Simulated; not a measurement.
# Cr2Ni2Br2, HSE06: a self-consistent calculation at fixed positions

Program: an electronic-structure code (development build), plane waves with its own PAW datasets. The cell is a known structure type with other elements put in, then strained and with its atoms displaced. It was generated, and needn't be a real material.

## Input

Lengths are in Å, energies in eV and positions fractional. Keys for the starting density, mixing and convergence are left out.

```yaml
crystal:
  lattice:
    - [4.071912, -0.011456, -0.003701]
    - [-0.009585, 3.343613, 0.056257]
    - [-0.008009, 0.145517, 8.713098]
  atoms:
    - { symbol: Cr, position: [0.260511, 0.25671, 0.104117] }
    - { symbol: Cr, position: [0.747009, 0.748746, 0.891715] }
    - { symbol: Ni, position: [0.258012, 0.749417, 0.962137] }
    - { symbol: Ni, position: [0.75102, 0.249493, 0.0323] }
    - { symbol: Br, position: [0.239248, 0.75313, 0.321847] }
    - { symbol: Br, position: [0.74458, 0.252067, 0.681405] }
kpoints:
  mp_grid: { grid: [3, 4, 1], shift: [0, 0, 0] }
magnetization:
  spin_polarized: false
scf:
  occupations: { method: fermi_dirac, width: 0.0422 }
hamiltonian:
  pseudopotentials: { kind: paw }
  xc: hse06
basis:
  ecutwfc: 420
```

## Result

The hybrid ran on the mesh above. Its free energy and density were then corrected to a 5×5×2 mesh, by adding the change that a PBE run showed between the two meshes.

- Free energy: -23991.8030 eV per cell, -3998.6338 eV per atom (its zero depends on the PAW datasets)
- Valence electrons: 78
- k-points at the start of the run: 7
- Spin: not polarised

Electrons near each atom are the smooth valence density's integral over a sphere (radii in Å: Cr 1.40, Ni 1.38, Br 1.40). The spheres may overlap, only waves up to 11 Å⁻¹ are summed, and the values aren't ionic charges.

| Atom | Electrons |
|---|---|
| Cr 1 | 14.27 |
| Cr 2 | 14.36 |
| Ni 3 | 18.68 |
| Ni 4 | 18.68 |
| Br 5 | 6.11 |
| Br 6 | 6.13 |

Long-wave Fourier components of the smooth valence density, as its integral over the cell times exp(-iG·r), in electrons:

| h k l | d, Å | Re | Im |
|---|---|---|---|
| 0 0 1 | 8.709 | 49.1 | 0.91 |
| 0 0 2 | 4.355 | 27.8 | 1.27 |
| 1 0 0 | 4.072 | -1.47 | 0.05 |
| 1 0 -1 | 3.691 | 12.0 | 0.30 |
| 1 0 1 | 3.686 | -14.8 | -0.20 |
| 0 1 0 | 3.342 | -0.50 | 0.02 |
| 0 1 1 | 3.156 | -12.7 | -0.22 |
| 0 1 -1 | 3.086 | 11.8 | -0.38 |
| 1 0 -2 | 2.977 | 1.49 | -0.43 |
| 1 0 2 | 2.972 | -3.08 | 0.14 |
| 0 0 3 | 2.903 | 19.1 | 0.66 |
| 0 1 2 | 2.695 | -31.4 | -0.46 |
| 0 1 -2 | 2.609 | 30.2 | -1.03 |
| 1 -1 0 | 2.591 | -12.4 | 0.43 |

This state isn't known to be the ground state.
